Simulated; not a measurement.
# Pb2Ge2S8Li4, r2SCAN: a self-consistent calculation at fixed positions

Program: an electronic-structure code (development build), plane waves with its own PAW datasets. The cell is a slab in vacuum. It was generated, and needn't be a real material.

## Input

Lengths are in Å, energies in eV and positions fractional. Keys for the starting density, mixing and convergence are left out.

```yaml
crystal:
  lattice:
    - [6.177802, 0.0, 0.0]
    - [-0.979835, 5.905776, 0.0]
    - [0.0, 0.0, 24.89239906]
  atoms:
    - { symbol: Pb, position: [0.620576, 0.622269, 0.46209799] }
    - { symbol: Pb, position: [0.137353, 0.161918, 0.6585303] }
    - { symbol: Ge, position: [0.104126, 0.123792, 0.46221856] }
    - { symbol: Ge, position: [0.637061, 0.64735, 0.6581391] }
    - { symbol: S, position: [0.263997, 0.271442, 0.38364412] }
    - { symbol: S, position: [0.802436, 0.806039, 0.57937749] }
    - { symbol: S, position: [0.1481, 0.769917, 0.46171185] }
    - { symbol: S, position: [0.669499, 0.302132, 0.65746884] }
    - { symbol: S, position: [0.76021, 0.760676, 0.3414697] }
    - { symbol: S, position: [0.277581, 0.304903, 0.53922399] }
    - { symbol: S, position: [0.753819, 0.159951, 0.45736399] }
    - { symbol: S, position: [0.284276, 0.68639, 0.65715099] }
    - { symbol: Li, position: [0.607049, 0.106828, 0.36308342] }
    - { symbol: Li, position: [0.138493, 0.637295, 0.55863216] }
    - { symbol: Li, position: [0.110283, 0.61415, 0.36267789] }
    - { symbol: Li, position: [0.628237, 0.132825, 0.56070956] }
kpoints:
  mp_grid: { grid: [3, 3, 1], shift: [0.5, 0.5, 0.0] }
magnetization:
  spin_polarized: false
scf:
  occupations: { method: fermi_dirac }
  lower_state_search: "off"
hamiltonian:
  pseudopotentials: { kind: paw }
  xc: r2scan
efield:
  axis: 3
  dipole_correction: true
basis:
  ecutwfc: 500
```

## Result

- Free energy: -40524.8188 eV per cell, -2532.8012 eV per atom (its zero depends on the PAW datasets)
- Energy extrapolated to zero smearing: -40524.6893 eV per cell
- Valence electrons: 116
- k-points at the start of the run: 5
- Spin: not polarised

Electrons near each atom are the smooth valence density's integral over a sphere (radii in Å: Pb 1.40, Ge 1.40, S 1.32, Li 1.40). The spheres may overlap, only waves up to 11 Å⁻¹ are summed, and the values aren't ionic charges.

| Atom | Electrons |
|---|---|
| Pb 1 | 11.73 |
| Pb 2 | 11.70 |
| Ge 3 | 13.22 |
| Ge 4 | 13.15 |
| S 5 | 5.28 |
| S 6 | 5.27 |
| S 7 | 5.38 |
| S 8 | 5.39 |
| S 9 | 5.07 |
| S 10 | 5.28 |
| S 11 | 5.36 |
| S 12 | 5.29 |
| Li 13 | 2.55 |
| Li 14 | 2.75 |
| Li 15 | 2.52 |
| Li 16 | 2.61 |

Long-wave Fourier components of the smooth valence density, as its integral over the cell times exp(-iG·r), in electrons:

| h k l | d, Å | Re | Im |
|---|---|---|---|
| 0 0 1 | 24.892 | -88.1 | 16.6 |
| 0 0 2 | 12.446 | 28.2 | -12.0 |
| 0 0 3 | 8.297 | 15.2 | -12.5 |
| 0 0 4 | 6.223 | -15.8 | 35.5 |
| 1 0 0 | 6.095 | 0.95 | 1.34 |
| 1 0 1 | 5.920 | -2.31 | -3.70 |
| 1 0 -1 | 5.920 | -2.65 | 4.34 |
| 0 1 0 | 5.906 | -1.32 | 0.39 |
| 0 1 1 | 5.746 | -0.88 | -3.47 |
| 0 1 -1 | 5.746 | -0.38 | 5.71 |
| 1 0 2 | 5.473 | 6.82 | 1.32 |
| 1 0 -2 | 5.473 | 4.12 | -8.36 |
| 0 1 2 | 5.336 | 6.73 | 1.41 |
| 0 1 -2 | 5.336 | 2.21 | -9.37 |

This state isn't known to be the ground state.
